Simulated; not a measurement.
# EuIn2As2, LDA: a self-consistent calculation at fixed positions

Program: an electronic-structure code (development build), plane waves with its own PAW datasets. The cell is strained, with displaced atoms. It was generated, and needn't be a real material.

## Input

Lengths are in Å, energies in eV and positions fractional. Keys for the starting density, mixing and convergence are left out.

```yaml
crystal:
  lattice:
    - [2.086278, 3.615699, 0.025622]
    - [-2.184879, 3.672626, -0.045024]
    - [0.180424, -2.452839, 8.569577]
  atoms:
    - { symbol: Eu, position: [0.474774, 0.477374, 0.492507] }
    - { symbol: In, position: [0.756891, 0.675824, 0.148773] }
    - { symbol: In, position: [0.285211, 0.277291, 0.864532] }
    - { symbol: As, position: [0.080193, 0.034238, 0.263327] }
    - { symbol: As, position: [0.937023, 0.826955, 0.714028] }
kpoints:
  mp_grid: { grid: [5, 5, 2], shift: [0.5, 0.5, 0.5] }
magnetization:
  spin_polarized: true
scf:
  occupations: { method: fermi_dirac }
hamiltonian:
  pseudopotentials: { kind: paw }
  xc: lda
basis:
  ecutwfc: 420
```

## Result

- Free energy: -29029.5092 eV per cell, -5805.9018 eV per atom (its zero depends on the PAW datasets)
- Energy extrapolated to zero smearing: -29029.4408 eV per cell
- Valence electrons: 73
- k-points at the start of the run: 25
- Spin: collinear
- Total spin moment of the cell: about 6.8 μB

Electrons near each atom are the smooth valence density's integral over a sphere (radii in Å: Eu 1.40, In 1.40, As 1.40). The spheres may overlap, only waves up to 11 Å⁻¹ are summed, and the values aren't ionic charges. The spin moments are the program's own, from other spheres that don't overlap.

| Atom | Electrons | Spin moment, μB |
|---|---|---|
| Eu 1 | 14.79 | 6.64 |
| In 2 | 11.54 | 0.01 |
| In 3 | 11.42 | 0.00 |
| As 4 | 14.21 | -0.02 |
| As 5 | 14.11 | -0.03 |

Long-wave Fourier components of the smooth valence density, as the integral over the cell of the density times exp(-iG·r), in electrons:

| h k l | d, Å | Re | Im |
|---|---|---|---|
| 0 0 1 | 8.559 | -4.86 | -1.63 |
| 0 0 2 | 4.280 | -14.5 | -1.77 |
| 0 1 0 | 3.671 | -0.26 | 5.25 |
| 1 0 0 | 3.618 | 7.74 | -2.68 |
| 0 1 -1 | 3.610 | 5.17 | 1.80 |
| 1 1 -1 | 3.609 | 1.97 | 2.55 |
| 1 1 0 | 3.500 | 4.14 | 6.72 |
| 1 0 -1 | 3.479 | 3.12 | 1.69 |
| 1 0 1 | 3.203 | 9.30 | -0.09 |
| 0 1 1 | 3.179 | 5.26 | -4.58 |
| 1 1 -2 | 3.175 | 4.77 | -0.50 |
| 0 1 -2 | 3.063 | -41.2 | -9.13 |
| 1 1 1 | 2.965 | -39.3 | -11.3 |
| 1 0 -2 | 2.934 | -42.8 | 3.92 |

This state isn't known to be the ground state.
